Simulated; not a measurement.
# Ba2As6NaOs, r2SCAN: a self-consistent calculation at fixed positions

Program: an electronic-structure code (development build), plane waves with its own PAW datasets. The cell is a known structure type with other elements put in, at an estimated volume. It was generated, and needn't be a real material.

## Input

Lengths are in Å, energies in eV and positions fractional. Keys for the starting density, mixing and convergence are left out.

```yaml
crystal:
  lattice:
    - [0.0, 4.76140163, 4.76140163]
    - [4.76140163, 0.0, 4.76140163]
    - [4.76140163, 4.76140163, 0.0]
  atoms:
    - { symbol: Ba, position: [0.25, 0.25, 0.25] }
    - { symbol: Ba, position: [0.75, 0.75, 0.75] }
    - { symbol: As, position: [0.7744, 0.2256, 0.2256] }
    - { symbol: As, position: [0.2256, 0.7744, 0.2256] }
    - { symbol: As, position: [0.2256, 0.7744, 0.7744] }
    - { symbol: As, position: [0.7744, 0.2256, 0.7744] }
    - { symbol: As, position: [0.2256, 0.2256, 0.7744] }
    - { symbol: As, position: [0.7744, 0.7744, 0.2256] }
    - { symbol: Na, position: [0.5, 0.5, 0.5] }
    - { symbol: Os, position: [0.0, 0.0, 0.0] }
kpoints:
  mp_grid: { grid: [4, 4, 4], shift: [0.0, 0.0, 0.0] }
magnetization:
  spin_polarized: false
scf:
  occupations: { method: fermi_dirac }
  lower_state_search: "off"
hamiltonian:
  pseudopotentials: { kind: paw }
  xc: r2scan
basis:
  ecutwfc: 500
```

## Result

- Free energy: -53999.0746 eV per cell, -5399.9075 eV per atom (its zero depends on the PAW datasets)
- Energy extrapolated to zero smearing: -53998.9627 eV per cell
- Valence electrons: 135
- k-points at the start of the run: 8
- Spin: not polarised

Electrons near each atom are the smooth valence density's integral over a sphere (radii in Å: Ba 1.40, As 1.40, Na 1.40, Os 1.40). The spheres may overlap, only waves up to 11 Å⁻¹ are summed, and the values aren't ionic charges.

| Atom | Electrons |
|---|---|
| Ba 1 | 7.41 |
| Ba 2 | 7.41 |
| As 3 | 14.46 |
| As 4 | 14.46 |
| As 5 | 14.46 |
| As 6 | 14.46 |
| As 7 | 14.46 |
| As 8 | 14.46 |
| Na 9 | 8.69 |
| Os 10 | 16.75 |

Long-wave Fourier components of the smooth valence density, as its integral over the cell times exp(-iG·r), in electrons:

| h k l | d, Å | Re | Im |
|---|---|---|---|
| 0 0 1 | 5.498 | 17.3 | 0.00 |
| 0 1 0 | 5.498 | 17.3 | 0.00 |
| 1 0 0 | 5.498 | 17.3 | 0.00 |
| 1 1 1 | 5.498 | 17.3 | 0.00 |
| 0 1 1 | 4.761 | 34.3 | 0.00 |
| 1 0 1 | 4.761 | 34.3 | 0.00 |
| 1 1 0 | 4.761 | 34.3 | 0.00 |
| 0 1 -1 | 3.367 | 5.72 | 0.00 |
| 1 0 -1 | 3.367 | 5.72 | 0.00 |
| 1 1 2 | 3.367 | 5.72 | 0.00 |
| 1 2 1 | 3.367 | 5.72 | 0.00 |
| 1 -1 0 | 3.367 | 5.72 | 0.00 |
| 2 1 1 | 3.367 | 5.72 | 0.00 |
| 0 1 2 | 2.871 | -0.33 | 0.00 |

This state isn't known to be the ground state.
